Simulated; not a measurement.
# SnMn3N, a composed functional: a self-consistent calculation at fixed positions

Program: an electronic-structure code (development build), plane waves with its own PAW datasets. The cell is strained, with displaced atoms. It was generated, and needn't be a real material.

## Input

Lengths are in Å, energies in eV and positions fractional. Keys for the starting density, mixing and convergence are left out.

```yaml
crystal:
  lattice:
    - [4.037276, -0.085261, -0.010575]
    - [-0.085261, 4.177614, 0.085541]
    - [-0.010575, 0.085541, 4.304548]
  atoms:
    - { symbol: Sn, position: [0.985379, 0.002046, 0.99174] }
    - { symbol: Mn, position: [0.97422, 0.498107, 0.49438], spin: 4.5 }
    - { symbol: Mn, position: [0.491478, 0.997014, 0.538326], spin: 4.5 }
    - { symbol: Mn, position: [0.507132, 0.500255, 0.019585], spin: 4.5 }
    - { symbol: "N", position: [0.503106, 0.491583, 0.492866] }
kpoints:
  mp_grid: { grid: [5, 4, 4], shift: [0, 0, 0] }
magnetization:
  spin_polarized: true
scf:
  occupations: { method: fermi_dirac }
hamiltonian:
  pseudopotentials: { kind: paw }
  xc: { exchange: pbesol, correlation: pbesol, exx: { coeff: 0.428 } }
basis:
  ecutwfc: 420
```

## Result

- Free energy: -18022.7768 eV per cell, -3604.5554 eV per atom (its zero depends on the PAW datasets)
- Energy extrapolated to zero smearing: -18022.7739 eV per cell
- Valence electrons: 64
- k-points at the start of the run: 42
- Spin: collinear
- Total spin moment of the cell: about 4.4 μB

Electrons near each atom are the smooth valence density's integral over a sphere (radii in Å: Sn 1.40, Mn 1.40, N 1.02). The spheres may overlap, only waves up to 11 Å⁻¹ are summed, and the values aren't ionic charges. The spin moments are the program's own, from other spheres that don't overlap.

| Atom | Electrons | Spin moment, μB |
|---|---|---|
| Sn 1 | 12.55 | -0.11 |
| Mn 2 | 14.54 | -3.67 |
| Mn 3 | 14.34 | 3.93 |
| Mn 4 | 14.30 | 3.91 |
| N 5 | 5.08 | 0.02 |

Long-wave Fourier components of the smooth valence density, as its integral over the cell times exp(-iG·r), in electrons:

| h k l | d, Å | Re | Im |
|---|---|---|---|
| 0 0 1 | 4.302 | -5.67 | 1.35 |
| 0 1 0 | 4.172 | -5.92 | -0.25 |
| 1 0 0 | 4.035 | -6.04 | 2.86 |
| 0 1 1 | 3.057 | 1.73 | 4.81 |
| 1 -1 0 | 2.962 | 1.37 | -1.75 |
| 1 0 -1 | 2.949 | 0.94 | 0.98 |
| 1 0 1 | 2.937 | 1.35 | -0.97 |
| 0 1 -1 | 2.937 | 1.64 | -4.61 |
| 1 1 0 | 2.842 | 1.26 | -2.21 |
| 1 -1 -1 | 2.476 | 30.7 | 4.96 |
| 1 -1 1 | 2.405 | 29.8 | -0.56 |
| 1 1 1 | 2.399 | 29.8 | -0.52 |
| 1 1 -1 | 2.345 | 29.2 | 4.77 |
| 0 0 2 | 2.151 | 31.1 | -4.36 |

This state isn't known to be the ground state.
